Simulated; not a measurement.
# Ag2Te4Al2, PBE: a self-consistent calculation at fixed positions

Program: an electronic-structure code (development build), plane waves with its own PAW datasets. The cell is a known structure type with other elements put in, then strained and with its atoms displaced. It was generated, and needn't be a real material.

## Input

Lengths are in Å, energies in eV and positions fractional. Keys for the starting density, mixing and convergence are left out.

```yaml
crystal:
  lattice:
    - [-0.107364, 6.336295, -0.033345]
    - [6.197592, -0.107364, 0.059599]
    - [2.988529, 3.146124, -5.995002]
  atoms:
    - { symbol: Ag, position: [0.010604, 0.998042, 0.987626] }
    - { symbol: Ag, position: [0.750145, 0.242752, 0.497547] }
    - { symbol: Te, position: [0.3798, 0.38039, 0.747486] }
    - { symbol: Te, position: [0.615673, 0.12417, 0.254804] }
    - { symbol: Te, position: [0.870964, 0.858818, 0.75446] }
    - { symbol: Te, position: [0.133181, 0.628432, 0.245524] }
    - { symbol: Al, position: [0.509922, 0.493576, 0.000431] }
    - { symbol: Al, position: [0.241938, 0.74785, 0.502611] }
kpoints:
  mp_grid: { grid: [3, 3, 3], shift: [0.0, 0.0, 0.5] }
magnetization:
  spin_polarized: false
scf:
  occupations: { method: fermi_dirac }
  lower_state_search: "off"
hamiltonian:
  pseudopotentials: { kind: paw }
  xc: pbe
basis:
  ecutwfc: 420
```

## Result

- Free energy: -44178.4440 eV per cell, -5522.3055 eV per atom (its zero depends on the PAW datasets)
- Energy extrapolated to zero smearing: -44178.4440 eV per cell
- Valence electrons: 108
- k-points at the start of the run: 14
- Spin: not polarised

Electrons near each atom are the smooth valence density's integral over a sphere (radii in Å: Ag 1.40, Te 1.40, Al 1.40). The spheres may overlap, only waves up to 11 Å⁻¹ are summed, and the values aren't ionic charges.

| Atom | Electrons |
|---|---|
| Ag 1 | 18.16 |
| Ag 2 | 18.17 |
| Te 3 | 14.22 |
| Te 4 | 14.24 |
| Te 5 | 14.27 |
| Te 6 | 14.22 |
| Al 7 | 2.06 |
| Al 8 | 2.03 |

Long-wave Fourier components of the smooth valence density, as the integral over the cell of the density times exp(-iG·r), in electrons:

| h k l | d, Å | Re | Im |
|---|---|---|---|
| 0 0 1 | 6.007 | 0.09 | 1.08 |
| 1 0 1 | 5.626 | 14.5 | -14.3 |
| 1 0 0 | 5.579 | 13.4 | 13.4 |
| 0 1 0 | 5.548 | 14.6 | -13.3 |
| 0 1 1 | 5.464 | 12.7 | 15.7 |
| 1 -1 0 | 4.506 | -0.05 | -1.88 |
| 1 1 1 | 4.355 | 0.09 | -1.41 |
| 1 -1 1 | 3.641 | 30.9 | 43.1 |
| 1 -1 -1 | 3.569 | 29.3 | -46.1 |
| 1 1 0 | 3.536 | 29.0 | 42.5 |
| 1 1 2 | 3.515 | 29.7 | -40.1 |
| 1 0 2 | 3.400 | 12.3 | 14.5 |
| 0 1 -1 | 3.392 | 13.3 | 14.1 |
| 1 0 -1 | 3.369 | 14.5 | -15.4 |

This state isn't known to be the ground state.
